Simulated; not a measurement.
# Cu2F4, PBE0: a self-consistent calculation at fixed positions

Program: an electronic-structure code (development build), plane waves with its own PAW datasets. The cell matches entry 9009094 of the Crystallography Open Database, at 0.967 times its volume per atom.

## Input

Lengths are in Å, energies in eV and positions fractional. Keys for the starting density, mixing and convergence are left out.

```yaml
crystal:
  lattice:
    - [4.53812926, 0.0, 0.0]
    - [0.0, 4.4886943, 0.0]
    - [-0.38126218, 0.0, 3.26026522]
  atoms:
    - { symbol: Cu, position: [0.0, 0.0, 0.0], spin: 1.0 }
    - { symbol: Cu, position: [0.5, 0.5, 0.5], spin: -1.0 }
    - { symbol: F, position: [0.3, 0.3, 0.044] }
    - { symbol: F, position: [0.2, 0.8, 0.456] }
    - { symbol: F, position: [0.7, 0.7, 0.956] }
    - { symbol: F, position: [0.8, 0.2, 0.544] }
kpoints:
  mp_grid: { grid: [4, 4, 6], shift: [0, 0, 0] }
magnetization:
  spin_polarized: true
scf:
  occupations: { method: fermi_dirac }
hamiltonian:
  pseudopotentials: { kind: paw }
  xc: pbe0
basis:
  ecutwfc: 420
```

## Result

- Free energy: -16481.0635 eV per cell, -2746.8439 eV per atom (its zero depends on the PAW datasets)
- Energy extrapolated to zero smearing: -16481.0635 eV per cell
- Valence electrons: 66
- k-points at the start of the run: 52
- Spin: collinear
- Total spin moment of the cell: about 0.0 μB

Electrons near each atom are the smooth valence density's integral over a sphere (radii in Å: Cu 1.40, F 0.96). The spheres may overlap, only waves up to 11 Å⁻¹ are summed, and the values aren't ionic charges. The spin moments are the program's own, from other spheres that don't overlap.

| Atom | Electrons | Spin moment, μB |
|---|---|---|
| Cu 1 | 18.99 | 0.82 |
| Cu 2 | 18.99 | -0.82 |
| F 3 | 6.79 | 0.00 |
| F 4 | 6.79 | 0.00 |
| F 5 | 6.79 | 0.00 |
| F 6 | 6.79 | 0.00 |

Long-wave Fourier components of the smooth valence density, as its integral over the cell times exp(-iG·r), in electrons:

| h k l | d, Å | Re | Im |
|---|---|---|---|
| 1 1 0 | 3.181 | 31.5 | 0.00 |
| 1 -1 0 | 3.181 | 31.5 | 0.00 |
| 1 0 -1 | 2.801 | 27.0 | 0.00 |
| 0 1 1 | 2.638 | 21.0 | 0.00 |
| 0 1 -1 | 2.638 | 21.0 | 0.00 |
| 1 0 1 | 2.507 | 15.5 | 0.00 |
| 1 1 -1 | 2.376 | -17.9 | 0.00 |
| 1 -1 -1 | 2.376 | 17.9 | 0.00 |
| 2 0 0 | 2.254 | 10.3 | 0.00 |
| 0 2 0 | 2.244 | 10.2 | 0.00 |
| 1 1 1 | 2.189 | -13.9 | 0.00 |
| 1 -1 1 | 2.189 | 13.9 | 0.00 |
| 2 1 0 | 2.014 | 9.12 | 0.00 |
| 2 -1 0 | 2.014 | -9.12 | 0.00 |

This state isn't known to be the ground state.
